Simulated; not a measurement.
# Ta2I2Ag2S2, a composed functional: a self-consistent calculation at fixed positions

Program: an electronic-structure code (development build), plane waves with its own PAW datasets. The cell is a known structure type with other elements put in, then strained and with its atoms displaced. It was generated, and needn't be a real material.

## Input

Lengths are in Å, energies in eV and positions fractional. Keys for the starting density, mixing and convergence are left out.

```yaml
crystal:
  lattice:
    - [4.348372, 0.028402, 0.020178]
    - [2.12815, -6.989033, 0.005048]
    - [-0.031902, -0.004917, -6.793513]
  atoms:
    - { symbol: Ta, position: [0.392842, 0.207588, 0.253757] }
    - { symbol: Ta, position: [0.597299, 0.798045, 0.750679] }
    - { symbol: I, position: [0.280999, 0.40644, 0.745663] }
    - { symbol: I, position: [0.696335, 0.600859, 0.251137] }
    - { symbol: Ag, position: [0.889417, 0.228135, 0.747227] }
    - { symbol: Ag, position: [0.114541, 0.774241, 0.246498] }
    - { symbol: S, position: [0.005024, 0.999055, 0.49517] }
    - { symbol: S, position: [0.995896, 0.004312, 0.994566] }
kpoints:
  mp_grid: { grid: [4, 3, 3], shift: [0.0, 0.5, 0.0] }
magnetization:
  spin_polarized: false
scf:
  occupations: { method: fermi_dirac, width: 0.0141 }
  lower_state_search: "off"
hamiltonian:
  pseudopotentials: { kind: paw }
  xc: { exchange: rpw86, correlation: vwn5 }
basis:
  ecutwfc: 420
```

## Result

- Free energy: -52671.6200 eV per cell, -6583.9525 eV per atom (its zero depends on the PAW datasets)
- Energy extrapolated to zero smearing: -52671.6152 eV per cell
- Valence electrons: 110
- k-points at the start of the run: 19
- Spin: not polarised

Electrons near each atom are the smooth valence density's integral over a sphere (radii in Å: Ta 1.40, I 1.40, Ag 1.40, S 1.32). The spheres may overlap, only waves up to 11 Å⁻¹ are summed, and the values aren't ionic charges.

| Atom | Electrons |
|---|---|
| Ta 1 | 10.68 |
| Ta 2 | 10.68 |
| I 3 | 15.27 |
| I 4 | 15.27 |
| Ag 5 | 18.52 |
| Ag 6 | 18.52 |
| S 7 | 5.45 |
| S 8 | 5.45 |

Long-wave Fourier components of the smooth valence density, as its integral over the cell times exp(-iG·r), in electrons:

| h k l | d, Å | Re | Im |
|---|---|---|---|
| 0 1 0 | 7.003 | -3.21 | 0.31 |
| 0 0 1 | 6.793 | -0.65 | 0.02 |
| 0 1 1 | 4.879 | 29.3 | 0.64 |
| 0 1 -1 | 4.873 | -28.6 | 1.13 |
| 1 0 0 | 4.168 | 10.4 | -1.22 |
| 1 1 0 | 4.137 | 8.27 | -1.16 |
| 1 0 -1 | 3.567 | 5.52 | -1.34 |
| 1 1 -1 | 3.547 | -5.71 | 1.38 |
| 1 0 1 | 3.538 | -5.01 | 1.73 |
| 1 1 1 | 3.520 | 6.34 | -1.17 |
| 0 2 0 | 3.501 | -24.9 | 0.35 |
| 0 0 2 | 3.397 | -57.9 | -0.69 |
| 1 -1 0 | 3.203 | 13.0 | 1.91 |
| 1 2 0 | 3.161 | 13.6 | 0.68 |

This state isn't known to be the ground state.
